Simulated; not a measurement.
# In2ZnTe4, a composed functional: a self-consistent calculation at fixed positions

Program: an electronic-structure code (development build), plane waves with its own PAW datasets. The cell is strained, with displaced atoms. It was generated, and needn't be a real material.

## Input

Lengths are in Å, energies in eV and positions fractional. Keys for the starting density, mixing and convergence are left out.

```yaml
crystal:
  lattice:
    - [0.014058, 6.067402, -0.030987]
    - [5.985508, 0.014058, 0.031341]
    - [2.968452, 3.071706, -6.032591]
  atoms:
    - { symbol: In, position: [0.502978, 0.523264, 0.012715] }
    - { symbol: In, position: [0.773717, 0.298296, 0.457271] }
    - { symbol: Zn, position: [0.981903, 0.97399, 0.026755] }
    - { symbol: Te, position: [0.399398, 0.358359, 0.72534] }
    - { symbol: Te, position: [0.649488, 0.102809, 0.226733] }
    - { symbol: Te, position: [0.852777, 0.900635, 0.770412] }
    - { symbol: Te, position: [0.134335, 0.57951, 0.267037] }
kpoints:
  mp_grid: { grid: [4, 4, 3], shift: [0.0, 0.0, 0.5] }
magnetization:
  spin_polarized: false
scf:
  occupations: { method: cold, width: 0.1506 }
  lower_state_search: "off"
hamiltonian:
  pseudopotentials: { kind: paw }
  xc: { exchange: r2scan, correlation: pbesol }
basis:
  ecutwfc: 500
```

## Result

- Free energy: -42588.6898 eV per cell, -6084.0985 eV per atom (its zero depends on the PAW datasets)
- Energy extrapolated to zero smearing: -42588.6898 eV per cell
- Valence electrons: 102
- k-points at the start of the run: 26
- Spin: not polarised

Electrons near each atom are the smooth valence density's integral over a sphere (radii in Å: In 1.40, Zn 1.40, Te 1.40). The spheres may overlap, only waves up to 11 Å⁻¹ are summed, and the values aren't ionic charges.

| Atom | Electrons |
|---|---|
| In 1 | 11.73 |
| In 2 | 11.96 |
| Zn 3 | 11.47 |
| Te 4 | 14.29 |
| Te 5 | 14.34 |
| Te 6 | 14.36 |
| Te 7 | 14.61 |

Long-wave Fourier components of the smooth valence density, as its integral over the cell times exp(-iG·r), in electrons:

| h k l | d, Å | Re | Im |
|---|---|---|---|
| 0 0 1 | 6.032 | 11.1 | -5.46 |
| 1 0 1 | 5.443 | -0.22 | -8.46 |
| 1 0 0 | 5.398 | -0.34 | 15.3 |
| 0 1 0 | 5.384 | -1.88 | -11.0 |
| 0 1 1 | 5.340 | 6.88 | 17.0 |
| 1 1 1 | 4.271 | 9.43 | 4.02 |
| 1 -1 0 | 4.251 | 9.91 | 7.27 |
| 1 -1 1 | 3.499 | 30.6 | 43.2 |
| 1 1 0 | 3.486 | 23.2 | 39.7 |
| 1 1 2 | 3.485 | 28.4 | -43.9 |
| 1 -1 -1 | 3.451 | 18.7 | -37.2 |
| 1 0 2 | 3.368 | -1.49 | 11.8 |
| 0 1 -1 | 3.354 | 8.29 | 8.09 |
| 1 0 -1 | 3.336 | -0.87 | 1.53 |

This state isn't known to be the ground state.
